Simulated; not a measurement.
# Ni5Yb, a composed functional +U: a self-consistent calculation at fixed positions

Program: an electronic-structure code (development build), plane waves with its own PAW datasets. The cell is strained, with displaced atoms. It was generated, and needn't be a real material.

## Input

Lengths are in Å, energies in eV and positions fractional. Keys for the starting density, mixing and convergence are left out.

```yaml
crystal:
  lattice:
    - [4.91848, 0.051893, 0.014615]
    - [-2.414299, 4.198222, 0.0296]
    - [0.01197, 0.034905, 3.957932]
  atoms:
    - { symbol: Ni, position: [0.491688, 0.989711, 0.506891] }
    - { symbol: Ni, position: [0.477488, 0.494085, 0.500703] }
    - { symbol: Ni, position: [0.990742, 0.487172, 0.507456] }
    - { symbol: Yb, position: [0.998396, 0.992532, 0.003232] }
    - { symbol: Ni, position: [0.306845, 0.639762, 0.021302] }
    - { symbol: Ni, position: [0.658778, 0.343224, 0.98114] }
kpoints:
  mp_grid: { grid: [4, 4, 5], shift: [0.0, 0.5, 0.5] }
magnetization:
  spin_polarized: false
scf:
  occupations: { method: methfessel_paxton, width: 0.2979 }
hamiltonian:
  pseudopotentials: { kind: paw }
  xc: { exchange: { rpbe: 0.11, slater: 0.89 }, correlation: pbe }
  hubbard:
    projectors: all-electron-ortho-atomic
    sites: [{ species: Ni, l: d, u: 5.41, j: 0.41 }]
basis:
  ecutwfc: 420
```

## Result

- Free energy: -42274.4703 eV per cell, -7045.7450 eV per atom (its zero depends on the PAW datasets)
- Energy extrapolated to zero smearing: -42274.4793 eV per cell
- Valence electrons: 114
- k-points at the start of the run: 40
- Spin: not polarised

Electrons near each atom are the smooth valence density's integral over a sphere (radii in Å: Ni 1.38, Yb 1.40). The spheres may overlap, only waves up to 11 Å⁻¹ are summed, and the values aren't ionic charges.

| Atom | Electrons |
|---|---|
| Ni 1 | 17.86 |
| Ni 2 | 17.96 |
| Ni 3 | 17.93 |
| Yb 4 | 22.02 |
| Ni 5 | 17.95 |
| Ni 6 | 17.89 |

Eigenvalues of the Hubbard occupation matrices (for one spin):

- Ni 1 3d: 0.84 0.85 0.91 0.94 0.94
- Ni 2 3d: 0.83 0.87 0.90 0.93 0.95
- Ni 3 3d: 0.83 0.88 0.90 0.93 0.95
- Ni 5 3d: 0.85 0.87 0.91 0.93 0.94
- Ni 6 3d: 0.84 0.87 0.92 0.93 0.94

Long-wave Fourier components of the smooth valence density, as its integral over the cell times exp(-iG·r), in electrons:

| h k l | d, Å | Re | Im |
|---|---|---|---|
| 1 0 0 | 4.289 | -9.94 | -3.42 |
| 0 1 0 | 4.223 | -14.7 | -0.91 |
| 1 -1 0 | 4.211 | -10.3 | 0.68 |
| 0 0 1 | 3.957 | 3.43 | 0.83 |
| 1 0 1 | 2.929 | 14.5 | 0.14 |
| 0 1 1 | 2.913 | 16.3 | 0.43 |
| 1 -1 -1 | 2.889 | 14.5 | -1.91 |
| 1 0 -1 | 2.889 | 20.4 | 1.28 |
| 1 -1 1 | 2.878 | 20.4 | -4.34 |
| 0 1 -1 | 2.863 | 10.7 | 0.75 |
| 1 1 0 | 2.466 | 25.7 | 3.73 |
| 2 -1 0 | 2.459 | 26.5 | 0.65 |
| 1 -2 0 | 2.421 | 25.7 | -2.28 |
| 2 0 0 | 2.145 | 32.4 | 2.94 |

This state isn't known to be the ground state.
